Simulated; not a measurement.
# Ba2O6NH3, a composed functional: a self-consistent calculation at fixed positions

Program: an electronic-structure code (development build), plane waves with its own PAW datasets. The cell comes from a database entry, at a slightly scaled volume.

## Input

Lengths are in Å, energies in eV and positions fractional. Keys for the starting density, mixing and convergence are left out.

```yaml
crystal:
  lattice:
    - [3.472286, 6.014175, 0.0]
    - [-3.472286, 6.014175, 0.0]
    - [0.0, 0.0, 3.823542]
  atoms:
    - { symbol: Ba, position: [0.3333, 0.3334, 0.0] }
    - { symbol: Ba, position: [0.6667, 0.6666, 0.0] }
    - { symbol: O, position: [0.1796, 0.0, 0.0] }
    - { symbol: O, position: [0.0, 0.8204, 0.0] }
    - { symbol: O, position: [0.8204, 0.1796, 0.0] }
    - { symbol: "N", position: [0.0, 0.0, 0.0] }
    - { symbol: O, position: [0.4486, 0.5514, 0.5] }
    - { symbol: O, position: [0.5514, 0.0, 0.5] }
    - { symbol: O, position: [0.0, 0.4486, 0.5] }
    - { symbol: H, position: [0.308161, 0.691839, 0.5] }
    - { symbol: H, position: [0.691839, 0.0, 0.5] }
    - { symbol: H, position: [0.0, 0.308161, 0.5] }
kpoints:
  mp_grid: { grid: [3, 3, 5], shift: [0.0, 0.0, 0.0] }
magnetization:
  spin_polarized: false
scf:
  occupations: { method: fermi_dirac }
  lower_state_search: "off"
hamiltonian:
  pseudopotentials: { kind: paw }
  xc: { exchange: r2scan, correlation: pbe }
basis:
  ecutwfc: 500
```

## Result

- Free energy: -15776.5970 eV per cell, -1314.7164 eV per atom (its zero depends on the PAW datasets)
- Energy extrapolated to zero smearing: -15776.5970 eV per cell
- Valence electrons: 64
- k-points at the start of the run: 12
- Spin: not polarised

Electrons near each atom are the smooth valence density's integral over a sphere (radii in Å: Ba 1.40, O 0.95, N 1.02, H 0.66). The spheres may overlap, only waves up to 11 Å⁻¹ are summed, and the values aren't ionic charges.

| Atom | Electrons |
|---|---|
| Ba 1 | 7.35 |
| Ba 2 | 7.35 |
| O 3 | 6.03 |
| O 4 | 6.03 |
| O 5 | 6.03 |
| N 6 | 6.80 |
| O 7 | 5.85 |
| O 8 | 5.85 |
| O 9 | 5.85 |
| H 10 | 1.05 |
| H 11 | 1.05 |
| H 12 | 1.05 |

Long-wave Fourier components of the smooth valence density, as its integral over the cell times exp(-iG·r), in electrons:

| h k l | d, Å | Re | Im |
|---|---|---|---|
| 0 1 0 | 6.014 | 2.31 | 0.00 |
| 1 0 0 | 6.014 | 2.32 | 0.00 |
| 1 1 0 | 6.014 | 2.32 | 0.00 |
| 0 0 1 | 3.824 | 10.9 | 0.00 |
| 1 2 0 | 3.472 | 6.62 | 2.76 |
| 1 -1 0 | 3.472 | 6.62 | 2.76 |
| 2 1 0 | 3.472 | 6.62 | -2.76 |
| 0 1 1 | 3.227 | 12.0 | 0.00 |
| 0 1 -1 | 3.227 | 12.0 | 0.00 |
| 1 1 1 | 3.227 | 12.0 | 0.00 |
| 1 1 -1 | 3.227 | 12.0 | 0.00 |
| 1 0 1 | 3.227 | 12.0 | 0.00 |
| 1 0 -1 | 3.227 | 12.0 | 0.00 |
| 0 2 0 | 3.007 | 9.86 | 0.00 |

This state isn't known to be the ground state.
